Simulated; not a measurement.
# Zn4Th, a composed functional: a self-consistent calculation at fixed positions

Program: an electronic-structure code (development build), plane waves with its own PAW datasets. The cell is disordered. It was generated, and needn't be a real material.

## Input

Lengths are in Å, energies in eV and positions fractional. Keys for the starting density, mixing and convergence are left out.

```yaml
crystal:
  lattice:
    - [4.646574, -0.539047, 0.969107]
    - [-0.70014, 5.300366, 1.399361]
    - [-0.977617, -0.633918, 3.730982]
  atoms:
    - { symbol: Zn, position: [0.515889, 0.414445, 0.428947] }
    - { symbol: Zn, position: [0.724139, 0.995054, 0.883273] }
    - { symbol: Zn, position: [0.93733, 0.235326, 0.348833] }
    - { symbol: Zn, position: [0.2844, 0.160497, 0.94263] }
    - { symbol: Th, position: [0.107301, 0.747584, 0.51029] }
kpoints:
  mp_grid: { grid: [4, 4, 5], shift: [0.0, 0.5, 0.5] }
magnetization:
  spin_polarized: false
scf:
  occupations: { method: fermi_dirac }
  lower_state_search: "off"
hamiltonian:
  pseudopotentials: { kind: paw }
  xc:
    exchange: { pbe: { weight: 1.0, kappa: 0.783, mu: 0.2174 } }
    correlation: pbe
basis:
  ecutwfc: 420
```

## Result

- Free energy: -26499.3738 eV per cell, -5299.8748 eV per atom (its zero depends on the PAW datasets)
- Energy extrapolated to zero smearing: -26499.3272 eV per cell
- Valence electrons: 60
- k-points at the start of the run: 40
- Spin: not polarised

Electrons near each atom are the smooth valence density's integral over a sphere (radii in Å: Zn 1.40, Th 1.40). The spheres may overlap, only waves up to 11 Å⁻¹ are summed, and the values aren't ionic charges.

| Atom | Electrons |
|---|---|
| Zn 1 | 11.35 |
| Zn 2 | 11.39 |
| Zn 3 | 11.55 |
| Zn 4 | 11.50 |
| Th 5 | 8.54 |

Long-wave Fourier components of the smooth valence density, as the integral over the cell of the density times exp(-iG·r), in electrons:

| h k l | d, Å | Re | Im |
|---|---|---|---|
| 0 1 0 | 5.401 | 7.97 | -16.4 |
| 1 0 0 | 4.699 | 1.07 | 0.57 |
| 1 -1 0 | 3.905 | 6.76 | 1.69 |
| 0 0 1 | 3.881 | -3.93 | -1.78 |
| 0 1 1 | 3.337 | 10.6 | 8.18 |
| 1 1 0 | 3.269 | 4.88 | 5.00 |
| 1 0 -1 | 3.008 | -3.11 | 2.28 |
| 0 1 -1 | 2.994 | 23.2 | -11.1 |
| 1 0 1 | 2.977 | -2.10 | -5.98 |
| 1 -1 -1 | 2.888 | 1.29 | 2.75 |
| 0 2 0 | 2.700 | -2.30 | -1.18 |
| 1 -1 1 | 2.635 | 2.85 | 2.93 |
| 1 1 1 | 2.580 | -26.2 | -7.26 |
| 1 -2 0 | 2.545 | -5.61 | 16.3 |

This state isn't known to be the ground state.
